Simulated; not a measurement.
# Cl6HfTe4, r2SCAN: a self-consistent calculation at fixed positions

Program: an electronic-structure code (development build), plane waves with its own PAW datasets. The cell is disordered. It was generated, and needn't be a real material.

## Input

Lengths are in Å, energies in eV and positions fractional. Keys for the starting density, mixing and convergence are left out.

```yaml
crystal:
  lattice:
    - [6.458716, 0.357977, 0.65291]
    - [1.47823, 6.149116, -1.660589]
    - [0.179971, 0.068285, 9.066127]
  atoms:
    - { symbol: Cl, position: [0.405351, 0.7189, 0.85344] }
    - { symbol: Cl, position: [0.890051, 0.883013, 0.003282] }
    - { symbol: Hf, position: [0.836046, 0.435332, 0.110331] }
    - { symbol: Cl, position: [0.276336, 0.410548, 0.635265] }
    - { symbol: Cl, position: [0.153028, 0.090045, 0.767032] }
    - { symbol: Cl, position: [0.429606, 0.085739, 0.077882] }
    - { symbol: Cl, position: [0.218615, 0.436388, 0.334794] }
    - { symbol: Te, position: [0.647443, 0.15812, 0.773076] }
    - { symbol: Te, position: [0.802734, 0.612431, 0.588006] }
    - { symbol: Te, position: [0.72996, 0.134644, 0.388304] }
    - { symbol: Te, position: [0.381785, 0.8422, 0.42146] }
kpoints:
  mp_grid: { grid: [3, 3, 2], shift: [0.0, 0.0, 0.0] }
magnetization:
  spin_polarized: false
scf:
  occupations: { method: fermi_dirac }
  lower_state_search: "off"
hamiltonian:
  pseudopotentials: { kind: paw }
  xc: r2scan
basis:
  ecutwfc: 500
```

## Result

- Free energy: -50208.6879 eV per cell, -4564.4262 eV per atom (its zero depends on the PAW datasets)
- Energy extrapolated to zero smearing: -50208.5163 eV per cell
- Valence electrons: 132
- k-points at the start of the run: 10
- Spin: not polarised

Electrons near each atom are the smooth valence density's integral over a sphere (radii in Å: Cl 1.28, Hf 1.40, Te 1.40). The spheres may overlap, only waves up to 11 Å⁻¹ are summed, and the values aren't ionic charges.

| Atom | Electrons |
|---|---|
| Cl 1 | 6.01 |
| Cl 2 | 6.07 |
| Hf 3 | 23.23 |
| Cl 4 | 6.08 |
| Cl 5 | 6.08 |
| Cl 6 | 6.05 |
| Cl 7 | 6.05 |
| Te 8 | 13.69 |
| Te 9 | 13.70 |
| Te 10 | 13.79 |
| Te 11 | 13.74 |

Long-wave Fourier components of the smooth valence density, as its integral over the cell times exp(-iG·r), in electrons:

| h k l | d, Å | Re | Im |
|---|---|---|---|
| 0 0 1 | 8.632 | -6.79 | -1.92 |
| 1 0 0 | 6.175 | -6.03 | 28.9 |
| 0 1 0 | 6.070 | -4.26 | -12.2 |
| 0 1 -1 | 5.799 | -2.05 | -18.6 |
| 1 0 1 | 5.556 | 16.2 | 2.01 |
| 1 1 0 | 5.140 | -4.64 | -12.7 |
| 1 0 -1 | 4.618 | 5.75 | 14.9 |
| 1 1 -1 | 4.579 | 13.4 | -8.71 |
| 0 1 1 | 4.411 | -7.39 | -1.99 |
| 0 0 2 | 4.316 | 4.65 | -4.63 |
| 1 1 1 | 4.270 | -11.6 | -7.01 |
| 0 1 -2 | 4.111 | 1.12 | -17.7 |
| 1 -1 1 | 3.946 | 0.61 | 4.69 |
| 1 0 2 | 3.910 | 24.3 | -15.6 |

This state isn't known to be the ground state.
